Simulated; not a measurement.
# La4Ni2O8, r2SCAN: a self-consistent calculation at fixed positions

Program: an electronic-structure code (development build), plane waves with its own PAW datasets. The cell is strained, with displaced atoms. It was generated, and needn't be a real material.

## Input

Lengths are in Å, energies in eV and positions fractional. Keys for the starting density, mixing and convergence are left out.

```yaml
crystal:
  lattice:
    - [-5.436766, 0.047409, 0.025449]
    - [0.047712, -5.487454, 0.078159]
    - [2.689119, -0.113008, 6.484321]
  atoms:
    - { symbol: La, position: [0.383047, 0.019092, 0.709563] }
    - { symbol: La, position: [0.884616, 0.480015, 0.734041] }
    - { symbol: La, position: [0.608899, 0.992211, 0.252691] }
    - { symbol: La, position: [0.114729, 0.515262, 0.246098] }
    - { symbol: Ni, position: [0.020793, 0.991596, 0.009164] }
    - { symbol: Ni, position: [0.475568, 0.523453, 0.004032] }
    - { symbol: O, position: [0.729597, 0.753665, 0.958098] }
    - { symbol: O, position: [0.772711, 0.263689, 0.04448] }
    - { symbol: O, position: [0.263384, 0.252362, 0.037592] }
    - { symbol: O, position: [0.270422, 0.761804, 0.979085] }
    - { symbol: O, position: [0.187047, 0.936151, 0.356478] }
    - { symbol: O, position: [0.691918, 0.543498, 0.377137] }
    - { symbol: O, position: [0.827859, 0.059774, 0.640446] }
    - { symbol: O, position: [0.316459, 0.465287, 0.6543] }
kpoints:
  mp_grid: { grid: [4, 4, 3], shift: [0.0, 0.0, 0.5] }
magnetization:
  spin_polarized: false
scf:
  occupations: { method: cold, width: 0.1095 }
  lower_state_search: "off"
hamiltonian:
  pseudopotentials: { kind: paw }
  xc: r2scan
basis:
  ecutwfc: 500
```

## Result

- Free energy: -41315.4158 eV per cell, -2951.1011 eV per atom (its zero depends on the PAW datasets)
- Energy extrapolated to zero smearing: -41315.4155 eV per cell
- Valence electrons: 128
- k-points at the start of the run: 26
- Spin: not polarised

Electrons near each atom are the smooth valence density's integral over a sphere (radii in Å: La 1.40, Ni 1.38, O 0.95). The spheres may overlap, only waves up to 11 Å⁻¹ are summed, and the values aren't ionic charges.

| Atom | Electrons |
|---|---|
| La 1 | 8.16 |
| La 2 | 8.22 |
| La 3 | 8.21 |
| La 4 | 8.23 |
| Ni 5 | 18.10 |
| Ni 6 | 18.59 |
| O 7 | 5.74 |
| O 8 | 5.73 |
| O 9 | 5.80 |
| O 10 | 5.88 |
| O 11 | 5.66 |
| O 12 | 5.62 |
| O 13 | 5.62 |
| O 14 | 5.61 |

Long-wave Fourier components of the smooth valence density, as its integral over the cell times exp(-iG·r), in electrons:

| h k l | d, Å | Re | Im |
|---|---|---|---|
| 0 0 1 | 6.495 | 38.1 | -1.72 |
| 0 1 0 | 5.485 | -0.39 | 2.91 |
| 1 0 0 | 5.032 | -0.62 | -4.86 |
| 1 0 -1 | 4.998 | 0.65 | -4.33 |
| 0 1 1 | 4.250 | 2.31 | 1.80 |
| 0 1 -1 | 4.134 | -3.44 | 4.16 |
| 1 -1 -1 | 3.745 | 26.1 | 3.48 |
| 1 -1 0 | 3.718 | 18.6 | 2.31 |
| 1 1 0 | 3.698 | 22.1 | -3.63 |
| 1 1 -1 | 3.646 | 23.9 | 0.17 |
| 1 0 1 | 3.403 | -1.24 | -5.21 |
| 1 0 -2 | 3.371 | 1.08 | -1.77 |
| 0 0 2 | 3.247 | 23.7 | -6.34 |
| 1 -1 -2 | 2.915 | 22.3 | 0.09 |

This state isn't known to be the ground state.
